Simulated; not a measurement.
# Cr2F4, PBE +U: a self-consistent calculation at fixed positions

Program: an electronic-structure code (development build), plane waves with its own PAW datasets. The cell is a known structure type with other elements put in, at an estimated volume. It was generated, and needn't be a real material.

## Input

Lengths are in Å, energies in eV and positions fractional. Keys for the starting density, mixing and convergence are left out.

```yaml
crystal:
  lattice:
    - [4.8811779, 0.0, 0.0]
    - [0.0, 4.8811779, 0.0]
    - [0.0, 0.0, 3.20865048]
  atoms:
    - { symbol: Cr, position: [0.0, 0.0, 0.0], spin: 3.0 }
    - { symbol: Cr, position: [0.5, 0.5, 0.5], spin: 3.0 }
    - { symbol: F, position: [0.304, 0.304, 0.0] }
    - { symbol: F, position: [0.696, 0.696, 0.0] }
    - { symbol: F, position: [0.804, 0.196, 0.5] }
    - { symbol: F, position: [0.196, 0.804, 0.5] }
kpoints:
  mp_grid: { grid: [4, 4, 6], shift: [0.5, 0.5, 0.0] }
magnetization:
  spin_polarized: true
scf:
  occupations: { method: fermi_dirac, width: 0.0202 }
hamiltonian:
  pseudopotentials: { kind: paw }
  xc: pbe
  hubbard:
    sites: [{ species: Cr, l: d, u_eff: 4.37 }]
    projectors: all-electron-ortho-atomic
basis:
  ecutwfc: 420
```

## Result

- Free energy: -9988.1886 eV per cell, -1664.6981 eV per atom (its zero depends on the PAW datasets)
- Energy extrapolated to zero smearing: -9988.1886 eV per cell
- Valence electrons: 56
- k-points at the start of the run: 12
- Spin: collinear
- Total spin moment of the cell: about 8.0 μB

Electrons near each atom are the smooth valence density's integral over a sphere (radii in Å: Cr 1.40, F 0.96). The spheres may overlap, only waves up to 11 Å⁻¹ are summed, and the values aren't ionic charges. The spin moments are the program's own, from other spheres that don't overlap.

| Atom | Electrons | Spin moment, μB |
|---|---|---|
| Cr 1 | 13.17 | 3.25 |
| Cr 2 | 13.17 | 3.25 |
| F 3 | 6.75 | 0.03 |
| F 4 | 6.75 | 0.03 |
| F 5 | 6.75 | 0.03 |
| F 6 | 6.75 | 0.03 |

Long-wave Fourier components of the smooth valence density, as the integral over the cell of the density times exp(-iG·r), in electrons:

| h k l | d, Å | Re | Im |
|---|---|---|---|
| 1 1 0 | 3.451 | 22.7 | 0.00 |
| 1 -1 0 | 3.451 | 22.7 | 0.00 |
| 0 1 1 | 2.681 | 10.5 | 0.00 |
| 0 1 -1 | 2.681 | 10.5 | 0.00 |
| 1 0 1 | 2.681 | 10.5 | 0.00 |
| 1 0 -1 | 2.681 | 10.5 | 0.00 |
| 0 2 0 | 2.441 | 1.32 | 0.00 |
| 2 0 0 | 2.441 | 1.32 | 0.00 |
| 1 1 1 | 2.350 | -16.5 | 0.00 |
| 1 1 -1 | 2.350 | -16.5 | 0.00 |
| 1 -1 1 | 2.350 | 16.5 | 0.00 |
| 1 -1 -1 | 2.350 | 16.5 | 0.00 |
| 1 2 0 | 2.183 | 10.5 | 0.00 |
| 1 -2 0 | 2.183 | -10.5 | 0.00 |

This state isn't known to be the ground state.
